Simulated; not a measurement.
# HfPb3, r2SCAN: a self-consistent calculation at fixed positions

Program: an electronic-structure code (development build), plane waves with its own PAW datasets. The cell is a known structure type with other elements put in, then strained and with its atoms displaced. It was generated, and needn't be a real material.

## Input

Lengths are in Å, energies in eV and positions fractional. Keys for the starting density, mixing and convergence are left out.

```yaml
crystal:
  lattice:
    - [4.715234, -0.014074, -0.067708]
    - [-0.014074, 4.782122, -0.056838]
    - [-0.067708, -0.056838, 4.740694]
  atoms:
    - { symbol: Hf, position: [0.048854, 0.013431, 0.063455] }
    - { symbol: Pb, position: [0.058931, 0.465086, 0.513391] }
    - { symbol: Pb, position: [0.525564, 0.00373, 0.511662] }
    - { symbol: Pb, position: [0.422873, 0.495534, 0.987989] }
kpoints:
  mp_grid: { grid: [4, 4, 4], shift: [0.5, 0.0, 0.5] }
magnetization:
  spin_polarized: false
scf:
  occupations: { method: fermi_dirac }
  lower_state_search: "off"
hamiltonian:
  pseudopotentials: { kind: paw }
  xc: r2scan
basis:
  ecutwfc: 500
```

## Result

- Free energy: -51493.7442 eV per cell, -12873.4361 eV per atom (its zero depends on the PAW datasets)
- Energy extrapolated to zero smearing: -51493.6905 eV per cell
- Valence electrons: 68
- k-points at the start of the run: 32
- Spin: not polarised

Electrons near each atom are the smooth valence density's integral over a sphere (radii in Å: Hf 1.40, Pb 1.40). The spheres may overlap, only waves up to 11 Å⁻¹ are summed, and the values aren't ionic charges.

| Atom | Electrons |
|---|---|
| Hf 1 | 23.78 |
| Pb 2 | 12.19 |
| Pb 3 | 12.10 |
| Pb 4 | 12.21 |

Long-wave Fourier components of the smooth valence density, as its integral over the cell times exp(-iG·r), in electrons:

| h k l | d, Å | Re | Im |
|---|---|---|---|
| 0 1 0 | 4.781 | 11.2 | -4.70 |
| 0 0 1 | 4.738 | 9.32 | -5.96 |
| 1 0 0 | 4.714 | 10.6 | -13.6 |
| 0 1 -1 | 3.407 | 8.88 | 8.29 |
| 1 0 -1 | 3.391 | 11.1 | -0.03 |
| 1 -1 0 | 3.368 | 10.3 | 5.38 |
| 1 1 0 | 3.346 | 7.84 | -0.29 |
| 0 1 1 | 3.326 | 7.91 | -7.56 |
| 1 0 1 | 3.295 | 7.42 | -14.7 |
| 1 1 -1 | 2.782 | 36.4 | 1.77 |
| 1 -1 -1 | 2.750 | 35.1 | 1.67 |
| 1 -1 1 | 2.740 | 30.9 | -11.7 |
| 1 1 1 | 2.687 | 29.5 | -11.0 |
| 0 2 0 | 2.390 | 30.6 | -0.01 |

This state isn't known to be the ground state.
